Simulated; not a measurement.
# O6F2K5NaC2, a composed functional: a self-consistent calculation at fixed positions

Program: an electronic-structure code (development build), plane waves with its own PAW datasets. The cell is a crystal's, with a point defect. It was generated, and needn't be a real material.

## Input

Lengths are in Å, energies in eV and positions fractional. Keys for the starting density, mixing and convergence are left out.

```yaml
crystal:
  lattice:
    - [3.535417, 2.046671, 5.239226]
    - [-3.596033, 2.051406, 5.278518]
    - [-0.026208, -4.108865, 5.2631]
  atoms:
    - { symbol: O, position: [0.946948, 0.749369, 0.566262] }
    - { symbol: O, position: [0.583524, 0.9189, 0.756212] }
    - { symbol: O, position: [0.762739, 0.568426, 0.942671] }
    - { symbol: O, position: [0.060267, 0.249262, 0.461847] }
    - { symbol: O, position: [0.428914, 0.080767, 0.262567] }
    - { symbol: O, position: [0.223078, 0.445624, 0.075606] }
    - { symbol: F, position: [0.036851, 0.971946, 0.984139] }
    - { symbol: F, position: [0.537911, 0.520784, 0.512201] }
    - { symbol: K, position: [0.304869, 0.76664, 0.166806] }
    - { symbol: Na, position: [0.199909, 0.303735, 0.733727] }
    - { symbol: K, position: [0.741565, 0.186215, 0.322868] }
    - { symbol: K, position: [0.704631, 0.246482, 0.802753] }
    - { symbol: K, position: [0.809338, 0.70061, 0.259233] }
    - { symbol: K, position: [0.238569, 0.82273, 0.681006] }
    - { symbol: C, position: [0.754403, 0.732, 0.758516] }
    - { symbol: C, position: [0.22444, 0.245424, 0.267815] }
kpoints:
  mp_grid: { grid: [3, 3, 3], shift: [0.5, 0.5, 0.5] }
magnetization:
  spin_polarized: false
scf:
  occupations: { method: fermi_dirac }
  lower_state_search: "off"
hamiltonian:
  pseudopotentials: { kind: paw }
  xc:
    exchange: { pbe: { weight: 1.0, kappa: 0.486, mu: 0.1074 } }
    correlation: pbe
total_charge: -2
basis:
  ecutwfc: 420
```

## Result

- Free energy: -14424.2412 eV per cell, -901.5151 eV per atom (its zero depends on the PAW datasets)
- Energy extrapolated to zero smearing: -14424.1627 eV per cell
- Valence electrons: 114
- k-points at the start of the run: 14
- Spin: not polarised

Electrons near each atom are the smooth valence density's integral over a sphere (radii in Å: O 0.95, F 0.96, K 1.40, Na 1.40, C 1.06). The spheres may overlap, only waves up to 11 Å⁻¹ are summed, and the values aren't ionic charges.

| Atom | Electrons |
|---|---|
| O 1 | 5.84 |
| O 2 | 5.97 |
| O 3 | 6.01 |
| O 4 | 5.95 |
| O 5 | 5.89 |
| O 6 | 5.79 |
| F 7 | 6.75 |
| F 8 | 6.73 |
| K 9 | 8.04 |
| Na 10 | 8.32 |
| K 11 | 7.96 |
| K 12 | 8.00 |
| K 13 | 8.04 |
| K 14 | 8.05 |
| C 15 | 5.96 |
| C 16 | 5.53 |

Long-wave Fourier components of the smooth valence density, as its integral over the cell times exp(-iG·r), in electrons:

| h k l | d, Å | Re | Im |
|---|---|---|---|
| 0 1 0 | 5.768 | 1.24 | 1.67 |
| 0 0 1 | 5.739 | -2.31 | 2.72 |
| 1 0 0 | 5.725 | 3.39 | -0.51 |
| 1 1 1 | 5.260 | 2.03 | 2.37 |
| 0 1 1 | 4.883 | -0.01 | 3.30 |
| 1 1 0 | 4.851 | -2.73 | -2.96 |
| 1 0 1 | 4.842 | -0.27 | -1.20 |
| 1 -1 0 | 3.566 | 5.16 | -3.13 |
| 0 1 -1 | 3.560 | 3.03 | 3.53 |
| 1 0 -1 | 3.556 | 4.02 | -3.67 |
| 1 2 1 | 3.338 | 22.6 | -2.54 |
| 1 1 2 | 3.324 | 23.1 | -5.40 |
| 2 1 1 | 3.308 | 20.6 | -4.31 |
| 1 -1 -1 | 3.032 | -0.58 | -3.89 |

This state isn't known to be the ground state.
